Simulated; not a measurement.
# Ru3Zr3Si3, PBE: a self-consistent calculation at fixed positions

Program: an electronic-structure code (development build), plane waves with its own PAW datasets. The cell matches entry 1527597 of the Crystallography Open Database, at 1.006 times its volume per atom.

## Input

Lengths are in Å, energies in eV and positions fractional. Keys for the starting density, mixing and convergence are left out.

```yaml
crystal:
  lattice:
    - [3.348725, 5.800161, 0.0]
    - [-3.348725, 5.800161, 0.0]
    - [0.0, 0.0, 3.679199]
  atoms:
    - { symbol: Ru, position: [0.248, 0.752, 0.0] }
    - { symbol: Ru, position: [0.752, 0.0, 0.0] }
    - { symbol: Ru, position: [0.0, 0.248, 0.0] }
    - { symbol: Zr, position: [0.58, 0.42, 0.5] }
    - { symbol: Zr, position: [0.42, 0.0, 0.5] }
    - { symbol: Zr, position: [0.0, 0.58, 0.5] }
    - { symbol: Si, position: [0.0, 0.0, 0.5] }
    - { symbol: Si, position: [0.3333, 0.3334, 0.0] }
    - { symbol: Si, position: [0.6667, 0.6666, 0.0] }
kpoints:
  mp_grid: { grid: [3, 3, 5], shift: [0.0, 0.0, 0.0] }
magnetization:
  spin_polarized: false
scf:
  occupations: { method: fermi_dirac }
  lower_state_search: "off"
hamiltonian:
  pseudopotentials: { kind: paw }
  xc: pbe
basis:
  ecutwfc: 420
```

## Result

- Free energy: -32103.4372 eV per cell, -3567.0486 eV per atom (its zero depends on the PAW datasets)
- Energy extrapolated to zero smearing: -32103.3542 eV per cell
- Valence electrons: 96
- k-points at the start of the run: 12
- Spin: not polarised

Electrons near each atom are the smooth valence density's integral over a sphere (radii in Å: Ru 1.40, Zr 1.40, Si 1.40). The spheres may overlap, only waves up to 11 Å⁻¹ are summed, and the values aren't ionic charges.

| Atom | Electrons |
|---|---|
| Ru 1 | 15.33 |
| Ru 2 | 15.33 |
| Ru 3 | 15.33 |
| Zr 4 | 10.14 |
| Zr 5 | 10.14 |
| Zr 6 | 10.14 |
| Si 7 | 3.99 |
| Si 8 | 3.85 |
| Si 9 | 3.85 |

Long-wave Fourier components of the smooth valence density, as its integral over the cell times exp(-iG·r), in electrons:

| h k l | d, Å | Re | Im |
|---|---|---|---|
| 0 1 0 | 5.800 | 6.88 | 0.00 |
| 1 1 0 | 5.800 | 6.89 | 0.00 |
| 1 0 0 | 5.800 | 6.89 | 0.00 |
| 0 0 1 | 3.679 | 13.9 | 0.00 |
| 1 -1 0 | 3.349 | -14.1 | 8.94 |
| 1 2 0 | 3.349 | -14.1 | 8.94 |
| 2 1 0 | 3.349 | -14.1 | -8.94 |
| 0 1 1 | 3.107 | 12.4 | 0.00 |
| 0 1 -1 | 3.107 | 12.4 | 0.00 |
| 1 0 1 | 3.107 | 12.4 | 0.00 |
| 1 0 -1 | 3.107 | 12.4 | 0.00 |
| 1 1 1 | 3.107 | 12.4 | 0.00 |
| 1 1 -1 | 3.107 | 12.4 | 0.00 |
| 0 2 0 | 2.900 | 2.29 | 0.00 |

This state isn't known to be the ground state.
